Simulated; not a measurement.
# Al2HgS4, r2SCAN: a self-consistent calculation at fixed positions

Program: an electronic-structure code (development build), plane waves with its own PAW datasets. The cell matches entry 1537365 of the Crystallography Open Database, at 0.983 times its volume per atom.

## Input

Lengths are in Å, energies in eV and positions fractional. Keys for the starting density, mixing and convergence are left out.

```yaml
crystal:
  lattice:
    - [0.0, 5.456417, 0.0]
    - [5.456417, 0.0, 0.0]
    - [2.728209, 2.728209, -5.100477]
  atoms:
    - { symbol: Al, position: [0.5, 0.5, 0.0] }
    - { symbol: Hg, position: [0.0, 0.0, 0.0] }
    - { symbol: Al, position: [0.75, 0.25, 0.5] }
    - { symbol: S, position: [0.397, 0.417, 0.726] }
    - { symbol: S, position: [0.583, 0.123, 0.274] }
    - { symbol: S, position: [0.877, 0.857, 0.726] }
    - { symbol: S, position: [0.143, 0.603, 0.274] }
kpoints:
  mp_grid: { grid: [4, 4, 4], shift: [0.0, 0.0, 0.5] }
magnetization:
  spin_polarized: false
scf:
  occupations: { method: gaussian, width: 0.0737 }
  lower_state_search: "off"
hamiltonian:
  pseudopotentials: { kind: paw }
  xc: r2scan
basis:
  ecutwfc: 500
```

## Result

- Free energy: -18538.6450 eV per cell, -2648.3779 eV per atom (its zero depends on the PAW datasets)
- Energy extrapolated to zero smearing: -18538.6450 eV per cell
- Valence electrons: 50
- k-points at the start of the run: 12
- Spin: not polarised

Electrons near each atom are the smooth valence density's integral over a sphere (radii in Å: Al 1.40, Hg 1.40, S 1.32). The spheres may overlap, only waves up to 11 Å⁻¹ are summed, and the values aren't ionic charges.

| Atom | Electrons |
|---|---|
| Al 1 | 2.49 |
| Hg 2 | 18.66 |
| Al 3 | 2.27 |
| S 4 | 5.46 |
| S 5 | 5.46 |
| S 6 | 5.46 |
| S 7 | 5.46 |

Long-wave Fourier components of the smooth valence density, as its integral over the cell times exp(-iG·r), in electrons:

| h k l | d, Å | Re | Im |
|---|---|---|---|
| 0 0 1 | 5.101 | 13.9 | 0.00 |
| 0 1 0 | 4.811 | 13.4 | -0.57 |
| 1 0 1 | 4.811 | 13.4 | -0.57 |
| 0 1 1 | 4.811 | 13.4 | 0.57 |
| 1 0 0 | 4.811 | 13.4 | 0.57 |
| 1 1 1 | 3.858 | 14.9 | 0.00 |
| 1 -1 0 | 3.858 | 14.9 | 0.00 |
| 1 1 2 | 3.077 | 13.7 | -10.8 |
| 1 -1 1 | 3.077 | 13.7 | 10.8 |
| 1 1 0 | 3.077 | 13.7 | 10.8 |
| 1 -1 -1 | 3.077 | 13.7 | -10.8 |
| 0 1 2 | 2.886 | 12.8 | -0.56 |
| 0 1 -1 | 2.886 | 12.8 | 0.56 |
| 1 0 2 | 2.886 | 12.8 | 0.56 |

This state isn't known to be the ground state.
